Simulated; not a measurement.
# S2CuTi, PBE0: a self-consistent calculation at fixed positions

Program: an electronic-structure code (development build), plane waves with its own PAW datasets. The cell is a known structure type with other elements put in, at an estimated volume. It was generated, and needn't be a real material.

## Input

Lengths are in Å, energies in eV and positions fractional. Keys for the starting density, mixing and convergence are left out.

```yaml
crystal:
  lattice:
    - [1.7786824, 3.08076761, 0.0]
    - [-1.7786824, 3.08076761, 0.0]
    - [0.0, -2.05384171, 6.36348332]
  atoms:
    - { symbol: S, position: [0.735, 0.735, 0.205] }
    - { symbol: S, position: [0.2579, 0.2579, 0.7737] }
    - { symbol: Cu, position: [0.8517, 0.8517, 0.5551], spin: 1.0 }
    - { symbol: Ti, position: [0.0, 0.0, 0.0], spin: 1.0 }
kpoints:
  mp_grid: { grid: [6, 6, 3], shift: [0, 0, 0] }
magnetization:
  spin_polarized: true
scf:
  occupations: { method: methfessel_paxton, width: 0.0154 }
hamiltonian:
  pseudopotentials: { kind: paw }
  xc: pbe0
basis:
  ecutwfc: 420
```

## Result

- Free energy: -10933.3852 eV per cell, -2733.3463 eV per atom (its zero depends on the PAW datasets)
- Energy extrapolated to zero smearing: -10933.3852 eV per cell
- Valence electrons: 43
- k-points at the start of the run: 34
- Spin: collinear
- Total spin moment of the cell: about 1.0 μB

Electrons near each atom are the smooth valence density's integral over a sphere (radii in Å: S 1.32, Cu 1.40, Ti 1.40). The spheres may overlap, only waves up to 11 Å⁻¹ are summed, and the values aren't ionic charges. The spin moments are the program's own, from other spheres that don't overlap.

| Atom | Electrons | Spin moment, μB |
|---|---|---|
| S 1 | 5.56 | -0.01 |
| S 2 | 5.54 | 0.00 |
| Cu 3 | 18.53 | 0.01 |
| Ti 4 | 10.94 | 0.76 |

Long-wave Fourier components of the smooth valence density, as its integral over the cell times exp(-iG·r), in electrons:

| h k l | d, Å | Re | Im |
|---|---|---|---|
| 0 0 1 | 6.364 | -4.12 | 6.12 |
| 0 0 2 | 3.182 | 13.8 | -10.3 |
| 0 1 0 | 3.041 | 15.7 | 11.8 |
| 1 0 0 | 3.041 | 15.7 | 11.8 |
| 1 1 -1 | 3.041 | 15.6 | -11.8 |
| 0 1 -1 | 2.932 | -2.09 | -13.6 |
| 1 0 -1 | 2.932 | -2.09 | -13.6 |
| 1 1 0 | 2.932 | -2.19 | 13.6 |
| 0 1 1 | 2.588 | -1.26 | -7.16 |
| 1 1 -2 | 2.588 | -1.24 | 7.16 |
| 1 0 1 | 2.588 | -1.26 | -7.16 |
| 0 1 -2 | 2.398 | 4.10 | 13.1 |
| 1 0 -2 | 2.398 | 4.10 | 13.1 |
| 1 1 1 | 2.398 | 3.93 | -13.1 |

This state isn't known to be the ground state. A hybrid can settle in a wrong state on a partly filled d or f shell, so these values are doubtful.
